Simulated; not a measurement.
# Ni2Se2, HSE06: a self-consistent calculation at fixed positions

Program: an electronic-structure code (development build), plane waves with its own PAW datasets. The cell is strained, with displaced atoms. It was generated, and needn't be a real material.

## Input

Lengths are in Å, energies in eV and positions fractional. Keys for the starting density, mixing and convergence are left out.

```yaml
crystal:
  lattice:
    - [1.820645, 3.162452, 0.036419]
    - [-1.814727, 3.159035, 0.01824]
    - [0.026607, 0.046189, 5.325121]
  atoms:
    - { symbol: Ni, position: [0.017322, 0.013736, 0.006551], spin: 2.0 }
    - { symbol: Ni, position: [0.010564, 0.998897, 0.492947], spin: -2.0 }
    - { symbol: Se, position: [0.309709, 0.351568, 0.249872] }
    - { symbol: Se, position: [0.655259, 0.68633, 0.75464] }
kpoints:
  mp_grid: { grid: [6, 6, 4], shift: [0, 0, 0] }
magnetization:
  spin_polarized: true
scf:
  occupations: { method: cold, width: 0.2002 }
hamiltonian:
  pseudopotentials: { kind: paw }
  xc: hse06
basis:
  ecutwfc: 420
```

## Result

- Free energy: -22618.6805 eV per cell, -5654.6701 eV per atom (its zero depends on the PAW datasets)
- Energy extrapolated to zero smearing: -22618.6805 eV per cell
- Valence electrons: 68
- k-points at the start of the run: 76
- Spin: collinear
- Total spin moment of the cell: about 0.0 μB

Electrons near each atom are the smooth valence density's integral over a sphere (radii in Å: Ni 1.38, Se 1.40). The spheres may overlap, only waves up to 11 Å⁻¹ are summed, and the values aren't ionic charges. The spin moments are the program's own, from other spheres that don't overlap.

| Atom | Electrons | Spin moment, μB |
|---|---|---|
| Ni 1 | 17.67 | 1.32 |
| Ni 2 | 17.62 | -1.33 |
| Se 3 | 15.30 | 0.00 |
| Se 4 | 15.25 | 0.00 |

Long-wave Fourier components of the smooth valence density, as its integral over the cell times exp(-iG·r), in electrons:

| h k l | d, Å | Re | Im |
|---|---|---|---|
| 0 0 1 | 5.324 | 0.42 | -1.39 |
| 1 1 0 | 3.160 | 15.4 | -3.41 |
| 1 0 0 | 3.154 | 17.2 | -3.60 |
| 0 1 0 | 3.149 | 16.6 | 0.23 |
| 1 1 1 | 2.739 | 16.8 | -3.25 |
| 1 0 1 | 2.734 | -18.3 | -3.41 |
| 0 1 -1 | 2.710 | 17.4 | -1.93 |
| 0 1 1 | 2.710 | -17.7 | 0.05 |
| 1 1 -1 | 2.697 | -17.3 | -0.73 |
| 1 0 -1 | 2.693 | 17.7 | 2.76 |
| 0 0 2 | 2.662 | 5.40 | 0.65 |
| 1 1 2 | 2.054 | 29.9 | -2.97 |
| 1 0 2 | 2.052 | 28.1 | -1.25 |
| 0 1 -2 | 2.033 | 29.4 | -1.64 |

This state isn't known to be the ground state.
